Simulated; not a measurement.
# ScF6Rb2Re, PBE: a self-consistent calculation at fixed positions

Program: an electronic-structure code (development build), plane waves with its own PAW datasets. The cell is a known structure type with other elements put in, at an estimated volume. It was generated, and needn't be a real material.

## Input

Lengths are in Å, energies in eV and positions fractional. Keys for the starting density, mixing and convergence are left out.

```yaml
crystal:
  lattice:
    - [0.0, 4.320387, 4.320387]
    - [4.320387, 0.0, 4.320387]
    - [4.320387, 4.320387, 0.0]
  atoms:
    - { symbol: Sc, position: [0.0, 0.0, 0.0] }
    - { symbol: F, position: [0.78, 0.22, 0.22] }
    - { symbol: F, position: [0.22, 0.78, 0.22] }
    - { symbol: F, position: [0.22, 0.78, 0.78] }
    - { symbol: F, position: [0.78, 0.22, 0.78] }
    - { symbol: F, position: [0.22, 0.22, 0.78] }
    - { symbol: F, position: [0.78, 0.78, 0.22] }
    - { symbol: Rb, position: [0.25, 0.25, 0.25] }
    - { symbol: Rb, position: [0.75, 0.75, 0.75] }
    - { symbol: Re, position: [0.5, 0.5, 0.5] }
kpoints:
  mp_grid: { grid: [4, 4, 4], shift: [0.0, 0.0, 0.0] }
magnetization:
  spin_polarized: false
scf:
  occupations: { method: fermi_dirac }
  lower_state_search: "off"
hamiltonian:
  pseudopotentials: { kind: paw }
  xc: pbe
basis:
  ecutwfc: 420
```

## Result

- Free energy: -24393.4318 eV per cell, -2439.3432 eV per atom (its zero depends on the PAW datasets)
- Energy extrapolated to zero smearing: -24393.4119 eV per cell
- Valence electrons: 86
- k-points at the start of the run: 8
- Spin: not polarised

Electrons near each atom are the smooth valence density's integral over a sphere (radii in Å: Sc 1.40, F 0.96, Rb 1.40, Re 1.40). The spheres may overlap, only waves up to 11 Å⁻¹ are summed, and the values aren't ionic charges.

| Atom | Electrons |
|---|---|
| Sc 1 | 11.22 |
| F 2 | 6.74 |
| F 3 | 6.74 |
| F 4 | 6.74 |
| F 5 | 6.74 |
| F 6 | 6.74 |
| F 7 | 6.74 |
| Rb 8 | 7.46 |
| Rb 9 | 7.46 |
| Re 10 | 13.19 |

Long-wave Fourier components of the smooth valence density, as its integral over the cell times exp(-iG·r), in electrons:

| h k l | d, Å | Re | Im |
|---|---|---|---|
| 0 0 1 | 4.989 | 3.98 | 0.00 |
| 0 1 0 | 4.989 | 3.98 | 0.00 |
| 1 0 0 | 4.989 | 3.98 | 0.00 |
| 1 1 1 | 4.989 | 3.98 | 0.00 |
| 0 1 1 | 4.320 | 20.6 | 0.00 |
| 1 0 1 | 4.320 | 20.6 | 0.00 |
| 1 1 0 | 4.320 | 20.6 | 0.00 |
| 0 1 -1 | 3.055 | 13.9 | 0.00 |
| 1 0 -1 | 3.055 | 13.9 | 0.00 |
| 1 1 2 | 3.055 | 13.9 | 0.00 |
| 1 2 1 | 3.055 | 13.9 | 0.00 |
| 1 -1 0 | 3.055 | 13.9 | 0.00 |
| 2 1 1 | 3.055 | 13.9 | 0.00 |
| 0 1 2 | 2.605 | -3.07 | 0.00 |

This state isn't known to be the ground state.
